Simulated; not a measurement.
# La3Mg3Tl3, a composed functional: a self-consistent calculation at fixed positions

Program: an electronic-structure code (development build), plane waves with its own PAW datasets. The cell is strained, with displaced atoms. It was generated, and needn't be a real material.

## Input

Lengths are in Å, energies in eV and positions fractional. Keys for the starting density, mixing and convergence are left out.

```yaml
crystal:
  lattice:
    - [7.690352, 0.032446, 0.140843]
    - [-3.817078, 6.72353, 0.005221]
    - [0.086139, 0.053419, 4.795732]
  atoms:
    - { symbol: La, position: [0.431588, 0.944554, 0.943059] }
    - { symbol: La, position: [0.545464, 0.535295, 0.973657] }
    - { symbol: La, position: [0.991566, 0.400125, 0.044966] }
    - { symbol: Mg, position: [0.781917, 0.037837, 0.511947] }
    - { symbol: Mg, position: [0.270843, 0.225723, 0.422149] }
    - { symbol: Mg, position: [0.969283, 0.746092, 0.483656] }
    - { symbol: Tl, position: [0.048985, 0.016991, 0.988288] }
    - { symbol: Tl, position: [0.624619, 0.312149, 0.493886] }
    - { symbol: Tl, position: [0.317296, 0.603414, 0.510141] }
kpoints:
  mp_grid: { grid: [2, 2, 2], shift: [0, 0, 0] }
magnetization:
  spin_polarized: false
scf:
  occupations: { method: fermi_dirac }
hamiltonian:
  pseudopotentials: { kind: paw }
  xc:
    exchange: pbe
    correlation: pbe
    exx: { coeff: 0.474, omega: 0.276 }
basis:
  ecutwfc: 420
```

## Result

The hybrid ran on the mesh above. Its free energy and density were then corrected to a 3×3×4 mesh, by adding the change that a PBE run showed between the two meshes.

- Free energy: -58904.4096 eV per cell, -6544.9344 eV per atom (its zero depends on the PAW datasets)
- Valence electrons: 102
- k-points at the start of the run: 8
- Spin: not polarised

Electrons near each atom are the smooth valence density's integral over a sphere (radii in Å: La 1.40, Mg 1.40, Tl 1.40). The spheres may overlap, only waves up to 11 Å⁻¹ are summed, and the values aren't ionic charges.

| Atom | Electrons |
|---|---|
| La 1 | 8.13 |
| La 2 | 8.18 |
| La 3 | 8.13 |
| Mg 4 | 8.90 |
| Mg 5 | 9.17 |
| Mg 6 | 8.82 |
| Tl 7 | 11.47 |
| Tl 8 | 11.60 |
| Tl 9 | 11.56 |

Long-wave Fourier components of the smooth valence density, as its integral over the cell times exp(-iG·r), in electrons:

| h k l | d, Å | Re | Im |
|---|---|---|---|
| 0 1 0 | 6.738 | 0.52 | -7.17 |
| 1 0 0 | 6.699 | 0.06 | -4.90 |
| 1 -1 0 | 6.654 | 6.85 | -0.65 |
| 0 0 1 | 4.793 | -14.1 | -1.55 |
| 1 0 1 | 3.979 | 2.79 | -7.57 |
| 0 1 1 | 3.947 | 0.63 | 5.28 |
| 1 -1 1 | 3.927 | -0.06 | -0.99 |
| 1 1 0 | 3.892 | 14.4 | 8.53 |
| 1 -2 0 | 3.865 | 8.80 | 2.41 |
| 0 1 -1 | 3.865 | 10.8 | -0.01 |
| 1 -1 -1 | 3.852 | 4.05 | 4.58 |
| 2 -1 0 | 3.843 | 11.0 | -8.36 |
| 1 0 -1 | 3.822 | 7.59 | 0.31 |
| 0 2 0 | 3.369 | 5.53 | -4.28 |

This state isn't known to be the ground state.
